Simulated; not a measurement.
# Na2Au4, r2SCAN: a self-consistent calculation at fixed positions

Program: an electronic-structure code (development build), plane waves with its own PAW datasets. The cell matches entry 1510444 of the Crystallography Open Database, at 1.019 times its volume per atom.

## Input

Lengths are in Å, energies in eV and positions fractional. Keys for the starting density, mixing and convergence are left out.

```yaml
crystal:
  lattice:
    - [0.0, 3.91987664, 3.91987664]
    - [3.91987664, 0.0, 3.91987664]
    - [3.91987664, 3.91987664, 0.0]
  atoms:
    - { symbol: Na, position: [0.0, 0.0, 0.0] }
    - { symbol: Na, position: [0.25, 0.25, 0.25] }
    - { symbol: Au, position: [0.625, 0.625, 0.625] }
    - { symbol: Au, position: [0.125, 0.625, 0.625] }
    - { symbol: Au, position: [0.625, 0.625, 0.125] }
    - { symbol: Au, position: [0.625, 0.125, 0.625] }
kpoints:
  mp_grid: { grid: [4, 4, 4], shift: [0.0, 0.0, 0.0] }
magnetization:
  spin_polarized: false
scf:
  occupations: { method: fermi_dirac, width: 0.0327 }
  lower_state_search: "off"
hamiltonian:
  pseudopotentials: { kind: paw }
  xc: r2scan
basis:
  ecutwfc: 500
```

## Result

- Free energy: -55633.5488 eV per cell, -9272.2581 eV per atom (its zero depends on the PAW datasets)
- Energy extrapolated to zero smearing: -55633.5408 eV per cell
- Valence electrons: 94
- k-points at the start of the run: 8
- Spin: not polarised

Electrons near each atom are the smooth valence density's integral over a sphere (radii in Å: Na 1.40, Au 1.40). The spheres may overlap, only waves up to 11 Å⁻¹ are summed, and the values aren't ionic charges.

| Atom | Electrons |
|---|---|
| Na 1 | 8.27 |
| Na 2 | 8.27 |
| Au 3 | 17.92 |
| Au 4 | 17.92 |
| Au 5 | 17.92 |
| Au 6 | 17.92 |

Long-wave Fourier components of the smooth valence density, as its integral over the cell times exp(-iG·r), in electrons:

| h k l | d, Å | Re | Im |
|---|---|---|---|
| 0 1 0 | 4.526 | -13.9 | 13.9 |
| 1 0 0 | 4.526 | -13.9 | 13.9 |
| 0 0 1 | 4.526 | -13.9 | 13.9 |
| 1 1 1 | 4.526 | -13.9 | -13.9 |
| 0 1 -1 | 2.772 | 12.8 | 0.00 |
| 1 0 -1 | 2.772 | 12.8 | 0.00 |
| 1 2 1 | 2.772 | 12.8 | 0.00 |
| 1 -1 0 | 2.772 | 12.8 | 0.00 |
| 2 1 1 | 2.772 | 12.8 | 0.00 |
| 1 1 2 | 2.772 | 12.8 | 0.00 |
| 0 2 1 | 2.364 | 18.8 | 18.8 |
| 1 1 -1 | 2.364 | 18.8 | -18.8 |
| 1 2 0 | 2.364 | 18.8 | 18.8 |
| 1 -1 1 | 2.364 | 18.8 | -18.8 |

This state isn't known to be the ground state.
